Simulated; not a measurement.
# CoCl2, ωPBEh: a self-consistent calculation at fixed positions

Program: an electronic-structure code (development build), plane waves with its own PAW datasets. The cell matches entry 9009126 of the Crystallography Open Database, at 0.988 times its volume per atom.

## Input

Lengths are in Å, energies in eV and positions fractional. Keys for the starting density, mixing and convergence are left out.

```yaml
crystal:
  lattice:
    - [1.76480352, 1.01890513, 5.78640432]
    - [-1.76480352, 1.01890513, 5.78640432]
    - [0.0, -2.03782022, 5.78640432]
  atoms:
    - { symbol: Co, position: [0.0, 0.0, 0.0], spin: 3.0 }
    - { symbol: Cl, position: [0.25, 0.25, 0.25] }
    - { symbol: Cl, position: [0.75, 0.75, 0.75] }
kpoints:
  mp_grid: { grid: [6, 6, 6], shift: [0, 0, 0] }
magnetization:
  spin_polarized: true
scf:
  occupations: { method: fermi_dirac }
hamiltonian:
  pseudopotentials: { kind: paw }
  xc: wpbeh
basis:
  ecutwfc: 420
```

## Result

- Free energy: -7290.0343 eV per cell, -2430.0114 eV per atom (its zero depends on the PAW datasets)
- Energy extrapolated to zero smearing: -7290.0343 eV per cell
- Valence electrons: 31
- k-points at the start of the run: 32
- Spin: collinear
- Total spin moment of the cell: about 3.0 μB

Electrons near each atom are the smooth valence density's integral over a sphere (radii in Å: Co 1.39, Cl 1.28). The spheres may overlap, only waves up to 11 Å⁻¹ are summed, and the values aren't ionic charges. The spin moments are the program's own, from other spheres that don't overlap.

| Atom | Electrons | Spin moment, μB |
|---|---|---|
| Co 1 | 15.97 | 2.71 |
| Cl 2 | 6.26 | 0.11 |
| Cl 3 | 6.26 | 0.11 |

Long-wave Fourier components of the smooth valence density, as its integral over the cell times exp(-iG·r), in electrons:

| h k l | d, Å | Re | Im |
|---|---|---|---|
| 1 1 1 | 5.786 | 15.3 | 0.00 |
| 0 0 1 | 3.010 | 12.4 | 0.00 |
| 0 1 0 | 3.010 | 12.4 | 0.00 |
| 1 0 0 | 3.010 | 12.4 | 0.00 |
| 2 2 2 | 2.893 | 5.58 | 0.00 |
| 1 1 0 | 2.883 | 5.53 | 0.00 |
| 0 1 1 | 2.883 | 5.53 | 0.00 |
| 1 0 1 | 2.883 | 5.53 | 0.00 |
| 1 2 1 | 2.499 | 16.3 | 0.00 |
| 1 1 2 | 2.499 | 16.3 | 0.00 |
| 2 1 1 | 2.499 | 16.3 | 0.00 |
| 1 2 2 | 2.294 | 10.6 | 0.00 |
| 2 2 1 | 2.294 | 10.6 | 0.00 |
| 2 1 2 | 2.294 | 10.6 | 0.00 |

This state isn't known to be the ground state.
